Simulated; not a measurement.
# Sb2YIO4, a composed functional: a self-consistent calculation at fixed positions

Program: an electronic-structure code (development build), plane waves with its own PAW datasets. The cell is a known structure type with other elements put in, then strained and with its atoms displaced. It was generated, and needn't be a real material.

## Input

Lengths are in Å, energies in eV and positions fractional. Keys for the starting density, mixing and convergence are left out.

```yaml
crystal:
  lattice:
    - [3.801041, -0.082868, 0.062576]
    - [-0.082868, 3.892852, 0.087249]
    - [0.153354, 0.213819, 9.474598]
  atoms:
    - { symbol: Sb, position: [0.523033, 0.485786, 0.743916] }
    - { symbol: Sb, position: [0.495774, 0.503259, 0.260607] }
    - { symbol: "Y", position: [0.994602, 0.015888, 0.003724] }
    - { symbol: I, position: [0.020679, 0.997546, 0.502351] }
    - { symbol: O, position: [0.532789, 0.001549, 0.849442] }
    - { symbol: O, position: [0.004461, 0.531647, 0.859308] }
    - { symbol: O, position: [0.536077, 0.003665, 0.144059] }
    - { symbol: O, position: [0.002281, 0.518222, 0.148925] }
kpoints:
  mp_grid: { grid: [5, 5, 2], shift: [0.5, 0.0, 0.5] }
magnetization:
  spin_polarized: false
scf:
  occupations: { method: fermi_dirac, width: 0.0535 }
  lower_state_search: "off"
hamiltonian:
  pseudopotentials: { kind: paw }
  xc: { exchange: r2scan, correlation: pbesol }
basis:
  ecutwfc: 500
```

## Result

- Free energy: -26706.8092 eV per cell, -3338.3511 eV per atom (its zero depends on the PAW datasets)
- Energy extrapolated to zero smearing: -26706.8092 eV per cell
- Valence electrons: 82
- k-points at the start of the run: 25
- Spin: not polarised

Electrons near each atom are the smooth valence density's integral over a sphere (radii in Å: Sb 1.40, Y 1.40, I 1.40, O 0.95). The spheres may overlap, only waves up to 11 Å⁻¹ are summed, and the values aren't ionic charges.

| Atom | Electrons |
|---|---|
| Sb 1 | 12.92 |
| Sb 2 | 12.88 |
| Y 3 | 8.94 |
| I 4 | 15.14 |
| O 5 | 5.76 |
| O 6 | 5.75 |
| O 7 | 5.76 |
| O 8 | 5.76 |

Long-wave Fourier components of the smooth valence density, as its integral over the cell times exp(-iG·r), in electrons:

| h k l | d, Å | Re | Im |
|---|---|---|---|
| 0 0 1 | 9.463 | 6.66 | 0.00 |
| 0 0 2 | 4.732 | -7.31 | -0.09 |
| 0 1 0 | 3.887 | -1.66 | 0.26 |
| 1 0 0 | 3.797 | -1.60 | 1.85 |
| 0 1 1 | 3.655 | -3.53 | 0.45 |
| 1 0 1 | 3.566 | -5.30 | 2.63 |
| 0 1 -1 | 3.539 | -4.84 | -0.29 |
| 1 0 -1 | 3.483 | -2.19 | 3.00 |
| 0 0 3 | 3.154 | -19.4 | 0.07 |
| 0 1 2 | 3.074 | 32.6 | -1.28 |
| 1 0 2 | 3.012 | 33.2 | -3.50 |
| 0 1 -2 | 2.938 | 32.3 | 1.09 |
| 1 0 -2 | 2.913 | 31.7 | -1.78 |
| 1 -1 0 | 2.778 | 13.2 | -1.68 |

This state isn't known to be the ground state.
